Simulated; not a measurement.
# Sn2Bi4, a composed functional: a self-consistent calculation at fixed positions

Program: an electronic-structure code (development build), plane waves with its own PAW datasets. The cell is a known structure type with other elements put in, then strained and with its atoms displaced. It was generated, and needn't be a real material.

## Input

Lengths are in Å, energies in eV and positions fractional. Keys for the starting density, mixing and convergence are left out.

```yaml
crystal:
  lattice:
    - [4.098565, 0.026535, -0.011496]
    - [0.966756, 6.410745, -0.077087]
    - [1.864606, 0.762263, 6.36707]
  atoms:
    - { symbol: Sn, position: [0.594001, 0.150774, 0.946083] }
    - { symbol: Sn, position: [0.372403, 0.868189, 0.039497] }
    - { symbol: Bi, position: [0.450492, 0.211789, 0.652293] }
    - { symbol: Bi, position: [0.561697, 0.773768, 0.323071] }
    - { symbol: Bi, position: [0.168731, 0.319582, 0.193957] }
    - { symbol: Bi, position: [0.793739, 0.69508, 0.815156] }
kpoints:
  mp_grid: { grid: [5, 3, 3], shift: [0.0, 0.5, 0.5] }
magnetization:
  spin_polarized: false
scf:
  occupations: { method: fermi_dirac }
  lower_state_search: "off"
hamiltonian:
  pseudopotentials: { kind: paw }
  xc: { exchange: r2scan, correlation: pbe }
basis:
  ecutwfc: 500
```

## Result

- Free energy: -61692.6473 eV per cell, -10282.1079 eV per atom (its zero depends on the PAW datasets)
- Energy extrapolated to zero smearing: -61692.5866 eV per cell
- Valence electrons: 88
- k-points at the start of the run: 23
- Spin: not polarised

Electrons near each atom are the smooth valence density's integral over a sphere (radii in Å: Sn 1.40, Bi 1.40). The spheres may overlap, only waves up to 11 Å⁻¹ are summed, and the values aren't ionic charges.

| Atom | Electrons |
|---|---|
| Sn 1 | 13.66 |
| Sn 2 | 13.70 |
| Bi 3 | 13.22 |
| Bi 4 | 13.16 |
| Bi 5 | 13.05 |
| Bi 6 | 13.15 |

Long-wave Fourier components of the smooth valence density, as its integral over the cell times exp(-iG·r), in electrons:

| h k l | d, Å | Re | Im |
|---|---|---|---|
| 0 0 1 | 6.381 | 19.6 | -0.23 |
| 0 1 0 | 6.369 | 10.5 | -0.25 |
| 0 1 1 | 4.766 | 12.3 | 3.50 |
| 0 1 -1 | 4.287 | 3.08 | -0.44 |
| 1 0 0 | 3.909 | -26.2 | 0.03 |
| 1 0 1 | 3.804 | -16.4 | -3.36 |
| 1 1 1 | 3.563 | -20.8 | -1.52 |
| 1 1 0 | 3.529 | -27.7 | -1.36 |
| 0 0 2 | 3.190 | -5.81 | 0.77 |
| 0 2 0 | 3.185 | -30.8 | 0.09 |
| 1 -1 0 | 3.164 | -2.35 | -1.02 |
| 1 -1 1 | 3.033 | 12.5 | -1.17 |
| 1 0 -1 | 3.002 | 9.40 | 1.42 |
| 0 1 2 | 2.981 | -4.81 | -1.94 |

This state isn't known to be the ground state.
